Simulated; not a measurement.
# I6C2H2, a composed functional: a self-consistent calculation at fixed positions

Program: an electronic-structure code (development build), plane waves with its own PAW datasets. The cell is a known structure type with other elements put in, at an estimated volume, with no exact symmetry. It was generated, and needn't be a real material.

## Input

Lengths are in Å, energies in eV and positions fractional. Keys for the starting density, mixing and convergence are left out.

```yaml
crystal:
  lattice:
    - [3.41082293, 5.81887723, -0.06006295]
    - [-3.56074366, 5.90543385, -0.05943851]
    - [-0.00068807, -0.07606555, 7.66905088]
  atoms:
    - { symbol: I, position: [0.352666, 0.686684, 0.99833] }
    - { symbol: I, position: [0.320875, 0.068429, 0.490033] }
    - { symbol: I, position: [0.94465, 0.361757, 0.020516] }
    - { symbol: I, position: [0.636686, 0.318699, 0.496876] }
    - { symbol: I, position: [0.699192, 0.947296, 0.013461] }
    - { symbol: I, position: [0.054166, 0.648433, 0.506281] }
    - { symbol: C, position: [0.679842, 0.66387, 0.079853] }
    - { symbol: C, position: [0.344789, 0.340888, 0.60127] }
    - { symbol: H, position: [0.687307, 0.637309, 0.258302] }
    - { symbol: H, position: [0.316234, 0.362883, 0.734583] }
kpoints:
  mp_grid: { grid: [3, 3, 3], shift: [0.0, 0.5, 0.5] }
magnetization:
  spin_polarized: false
scf:
  occupations: { method: cold, width: 0.1669 }
  lower_state_search: "off"
hamiltonian:
  pseudopotentials: { kind: paw }
  xc: { exchange: { pbe: 0.13, rpbe: 0.87 }, correlation: pbe }
basis:
  ecutwfc: 420
```

## Result

- Free energy: -45656.8326 eV per cell, -4565.6833 eV per atom (its zero depends on the PAW datasets)
- Energy extrapolated to zero smearing: -45656.8326 eV per cell
- Valence electrons: 112
- k-points at the start of the run: 14
- Spin: not polarised

Electrons near each atom are the smooth valence density's integral over a sphere (radii in Å: I 1.40, C 1.06, H 0.66). The spheres may overlap, only waves up to 11 Å⁻¹ are summed, and the values aren't ionic charges.

| Atom | Electrons |
|---|---|
| I 1 | 15.09 |
| I 2 | 15.15 |
| I 3 | 15.20 |
| I 4 | 15.18 |
| I 5 | 15.15 |
| I 6 | 15.10 |
| C 7 | 3.79 |
| C 8 | 4.02 |
| H 9 | 0.61 |
| H 10 | 0.94 |

Long-wave Fourier components of the smooth valence density, as its integral over the cell times exp(-iG·r), in electrons:

| h k l | d, Å | Re | Im |
|---|---|---|---|
| 0 0 1 | 7.668 | -0.06 | -3.37 |
| 0 1 0 | 6.058 | -7.56 | -0.46 |
| 1 0 0 | 5.925 | -5.71 | 0.40 |
| 1 1 0 | 5.860 | -5.17 | 3.29 |
| 0 1 -1 | 4.777 | -1.57 | 19.3 |
| 0 1 1 | 4.731 | 2.15 | 16.8 |
| 1 0 -1 | 4.713 | -3.24 | 18.1 |
| 1 1 -1 | 4.702 | 7.02 | -19.4 |
| 1 0 1 | 4.665 | 7.97 | 16.7 |
| 1 1 1 | 4.611 | -4.62 | -15.7 |
| 0 0 2 | 3.834 | 72.1 | -9.16 |
| 1 -1 0 | 3.485 | -23.3 | -1.52 |
| 1 2 0 | 3.445 | -29.5 | 3.55 |
| 2 1 0 | 3.372 | -20.3 | -0.26 |

This state isn't known to be the ground state.
